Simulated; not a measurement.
# Zr12In4, PBE: a self-consistent calculation at fixed positions

Program: an electronic-structure code (development build), plane waves with its own PAW datasets. The cell is strained, with displaced atoms. It was generated, and needn't be a real material.

## Input

Lengths are in Å, energies in eV and positions fractional. Keys for the starting density, mixing and convergence are left out.

```yaml
crystal:
  lattice:
    - [4.597676, 0.026644, -4.493201]
    - [-0.021941, 9.136383, -0.07523]
    - [4.582172, -0.048585, 4.477697]
  atoms:
    - { symbol: Zr, position: [0.262868, 0.232566, 0.725753] }
    - { symbol: Zr, position: [0.237218, 0.763844, 0.796693] }
    - { symbol: Zr, position: [0.720309, 0.246877, 0.241186] }
    - { symbol: Zr, position: [0.738903, 0.740667, 0.211491] }
    - { symbol: Zr, position: [0.973243, 0.990743, 0.555617] }
    - { symbol: Zr, position: [0.052206, 0.484772, 0.512649] }
    - { symbol: Zr, position: [0.507626, 0.977072, 0.995005] }
    - { symbol: Zr, position: [0.496123, 0.511198, 0.994318] }
    - { symbol: Zr, position: [0.262879, 0.266679, 0.236045] }
    - { symbol: Zr, position: [0.263812, 0.740784, 0.245814] }
    - { symbol: Zr, position: [0.769103, 0.221557, 0.756607] }
    - { symbol: Zr, position: [0.743015, 0.741227, 0.744898] }
    - { symbol: In, position: [0.01079, 0.99136, 0.024454] }
    - { symbol: In, position: [0.066168, 0.508608, 0.024519] }
    - { symbol: In, position: [0.506313, 0.98907, 0.565524] }
    - { symbol: In, position: [0.4805, 0.4956, 0.54191] }
kpoints:
  mp_grid: { grid: [3, 2, 3], shift: [0.0, 0.5, 0.5] }
magnetization:
  spin_polarized: false
scf:
  occupations: { method: fermi_dirac }
  lower_state_search: "off"
hamiltonian:
  pseudopotentials: { kind: paw }
  xc: pbe
basis:
  ecutwfc: 420
```

## Result

- Free energy: -72597.4604 eV per cell, -4537.3413 eV per atom (its zero depends on the PAW datasets)
- Energy extrapolated to zero smearing: -72597.1860 eV per cell
- Valence electrons: 196
- k-points at the start of the run: 9
- Spin: not polarised

Electrons near each atom are the smooth valence density's integral over a sphere (radii in Å: Zr 1.40, In 1.40). The spheres may overlap, only waves up to 11 Å⁻¹ are summed, and the values aren't ionic charges.

| Atom | Electrons |
|---|---|
| Zr 1 | 10.05 |
| Zr 2 | 10.16 |
| Zr 3 | 9.93 |
| Zr 4 | 10.03 |
| Zr 5 | 10.09 |
| Zr 6 | 10.03 |
| Zr 7 | 10.15 |
| Zr 8 | 10.14 |
| Zr 9 | 10.05 |
| Zr 10 | 10.10 |
| Zr 11 | 10.07 |
| Zr 12 | 10.09 |
| In 13 | 11.64 |
| In 14 | 11.70 |
| In 15 | 11.71 |
| In 16 | 11.66 |

Long-wave Fourier components of the smooth valence density, as its integral over the cell times exp(-iG·r), in electrons:

| h k l | d, Å | Re | Im |
|---|---|---|---|
| 0 1 0 | 9.135 | 1.22 | 3.98 |
| 1 0 0 | 6.427 | -5.12 | -7.80 |
| 0 0 1 | 6.404 | 7.38 | 8.79 |
| 0 1 -1 | 5.282 | 1.20 | -0.96 |
| 1 1 0 | 5.278 | 1.17 | 10.4 |
| 1 -1 0 | 5.235 | 2.15 | 11.7 |
| 0 1 1 | 5.207 | 0.61 | 16.4 |
| 1 0 1 | 4.590 | 2.85 | -4.11 |
| 0 2 0 | 4.568 | 6.10 | 0.93 |
| 1 0 -1 | 4.485 | 6.20 | 0.53 |
| 1 -1 1 | 4.109 | -2.49 | -0.11 |
| 1 1 1 | 4.093 | 5.46 | -1.55 |
| 1 1 -1 | 4.053 | 1.15 | -1.73 |
| 1 -1 -1 | 4.000 | -1.79 | -2.83 |

This state isn't known to be the ground state.
